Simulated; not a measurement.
# Sn2Cd2S8Li4, PBE: a self-consistent calculation at fixed positions

Program: an electronic-structure code (development build), plane waves with its own PAW datasets. The cell is strained, with displaced atoms. It was generated, and needn't be a real material.

## Input

Lengths are in Å, energies in eV and positions fractional. Keys for the starting density, mixing and convergence are left out.

```yaml
crystal:
  lattice:
    - [8.04759, -0.021377, 0.066722]
    - [-0.018725, 7.072104, -0.166249]
    - [0.054419, -0.154802, 6.583029]
  atoms:
    - { symbol: Sn, position: [0.505786, 0.185362, 0.774592] }
    - { symbol: Sn, position: [0.993743, 0.867911, 0.303812] }
    - { symbol: Cd, position: [0.486434, 0.834351, 0.311857] }
    - { symbol: Cd, position: [0.999179, 0.139016, 0.800953] }
    - { symbol: S, position: [0.503689, 0.192589, 0.18884] }
    - { symbol: S, position: [0.975164, 0.821532, 0.671978] }
    - { symbol: S, position: [0.499868, 0.866038, 0.721608] }
    - { symbol: S, position: [0.005959, 0.184754, 0.204435] }
    - { symbol: S, position: [0.266022, 0.319021, 0.666627] }
    - { symbol: S, position: [0.239354, 0.68488, 0.192492] }
    - { symbol: S, position: [0.764459, 0.372143, 0.687229] }
    - { symbol: S, position: [0.793767, 0.641252, 0.163777] }
    - { symbol: Li, position: [0.245188, 0.338427, 0.29726] }
    - { symbol: Li, position: [0.247018, 0.700276, 0.795642] }
    - { symbol: Li, position: [0.740841, 0.336013, 0.30091] }
    - { symbol: Li, position: [0.740987, 0.649095, 0.829521] }
kpoints:
  mp_grid: { grid: [3, 3, 3], shift: [0.5, 0.0, 0.5] }
magnetization:
  spin_polarized: false
scf:
  occupations: { method: fermi_dirac }
  lower_state_search: "off"
hamiltonian:
  pseudopotentials: { kind: paw }
  xc: pbe
basis:
  ecutwfc: 420
```

## Result

- Free energy: -36604.8450 eV per cell, -2287.8028 eV per atom (its zero depends on the PAW datasets)
- Energy extrapolated to zero smearing: -36604.8450 eV per cell
- Valence electrons: 128
- k-points at the start of the run: 14
- Spin: not polarised

Electrons near each atom are the smooth valence density's integral over a sphere (radii in Å: Sn 1.40, Cd 1.40, S 1.32, Li 1.40). The spheres may overlap, only waves up to 11 Å⁻¹ are summed, and the values aren't ionic charges.

| Atom | Electrons |
|---|---|
| Sn 1 | 12.37 |
| Sn 2 | 12.34 |
| Cd 3 | 18.66 |
| Cd 4 | 18.73 |
| S 5 | 5.26 |
| S 6 | 5.39 |
| S 7 | 5.42 |
| S 8 | 5.36 |
| S 9 | 5.39 |
| S 10 | 5.39 |
| S 11 | 5.30 |
| S 12 | 5.31 |
| Li 13 | 2.90 |
| Li 14 | 2.63 |
| Li 15 | 2.93 |
| Li 16 | 3.16 |

Long-wave Fourier components of the smooth valence density, as the integral over the cell of the density times exp(-iG·r), in electrons:

| h k l | d, Å | Re | Im |
|---|---|---|---|
| 1 0 0 | 8.047 | 1.56 | 0.07 |
| 0 1 0 | 7.066 | 27.6 | -1.11 |
| 0 0 1 | 6.577 | -2.90 | 0.57 |
| 1 -1 0 | 5.322 | 2.72 | 4.23 |
| 1 1 0 | 5.297 | 4.56 | -10.1 |
| 1 0 1 | 5.134 | 2.72 | 10.3 |
| 1 0 -1 | 5.052 | 8.15 | -6.75 |
| 0 1 -1 | 4.931 | -36.3 | -11.0 |
| 0 1 1 | 4.705 | 31.8 | -8.45 |
| 1 -1 1 | 4.234 | 5.08 | 7.21 |
| 1 1 -1 | 4.176 | 4.94 | -5.18 |
| 1 1 1 | 4.077 | 0.42 | 3.50 |
| 1 -1 -1 | 4.047 | -0.19 | -8.53 |
| 2 0 0 | 4.023 | 42.6 | 5.95 |

This state isn't known to be the ground state.
